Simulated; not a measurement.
# N3Ca3B, PBE: a self-consistent calculation at fixed positions

Program: an electronic-structure code (development build), plane waves with its own PAW datasets. The cell is strained, with displaced atoms. It was generated, and needn't be a real material.

## Input

Lengths are in Å, energies in eV and positions fractional. Keys for the starting density, mixing and convergence are left out.

```yaml
crystal:
  lattice:
    - [3.692289, -0.075328, -0.084203]
    - [-0.075328, 3.560659, -0.039828]
    - [-0.194852, -0.092165, 8.383017]
  atoms:
    - { symbol: "N", position: [0.032158, 0.006038, 0.333365] }
    - { symbol: "N", position: [0.03926, 0.000211, 0.692597] }
    - { symbol: Ca, position: [0.475047, 0.510737, 0.269502] }
    - { symbol: Ca, position: [0.50654, 0.505812, 0.721324] }
    - { symbol: "N", position: [0.461526, 0.533805, 0.000372] }
    - { symbol: Ca, position: [0.043989, 0.954086, 0.970627] }
    - { symbol: B, position: [0.048122, 0.98317, 0.490589] }
kpoints:
  mp_grid: { grid: [5, 5, 2], shift: [0.5, 0.0, 0.0] }
magnetization:
  spin_polarized: false
scf:
  occupations: { method: fermi_dirac }
  lower_state_search: "off"
hamiltonian:
  pseudopotentials: { kind: paw }
  xc: pbe
basis:
  ecutwfc: 420
```

## Result

- Free energy: -6764.1402 eV per cell, -966.3057 eV per atom (its zero depends on the PAW datasets)
- Energy extrapolated to zero smearing: -6764.1325 eV per cell
- Valence electrons: 48
- k-points at the start of the run: 26
- Spin: not polarised

Electrons near each atom are the smooth valence density's integral over a sphere (radii in Å: N 1.02, Ca 1.40, B 1.15). The spheres may overlap, only waves up to 11 Å⁻¹ are summed, and the values aren't ionic charges.

| Atom | Electrons |
|---|---|
| N 1 | 5.07 |
| N 2 | 4.77 |
| Ca 3 | 8.59 |
| Ca 4 | 8.61 |
| N 5 | 4.75 |
| Ca 6 | 8.70 |
| B 7 | 3.63 |

Long-wave Fourier components of the smooth valence density, as the integral over the cell of the density times exp(-iG·r), in electrons:

| h k l | d, Å | Re | Im |
|---|---|---|---|
| 0 0 1 | 8.375 | 4.44 | 1.81 |
| 0 0 2 | 4.187 | -5.94 | 2.83 |
| 1 0 0 | 3.687 | -1.32 | -5.87 |
| 0 1 0 | 3.558 | -1.17 | 3.38 |
| 1 0 -1 | 3.434 | -0.04 | -2.62 |
| 1 0 1 | 3.318 | -1.44 | -0.15 |
| 0 1 -1 | 3.303 | -0.64 | 1.07 |
| 0 1 1 | 3.247 | -1.07 | 3.61 |
| 1 0 -2 | 2.834 | 7.90 | -4.31 |
| 0 0 3 | 2.792 | 17.9 | 1.30 |
| 0 1 -2 | 2.743 | 9.02 | -1.55 |
| 1 0 2 | 2.705 | 9.41 | 2.36 |
| 0 1 2 | 2.680 | 7.93 | 4.85 |
| 1 -1 0 | 2.616 | 23.7 | -1.80 |

This state isn't known to be the ground state.
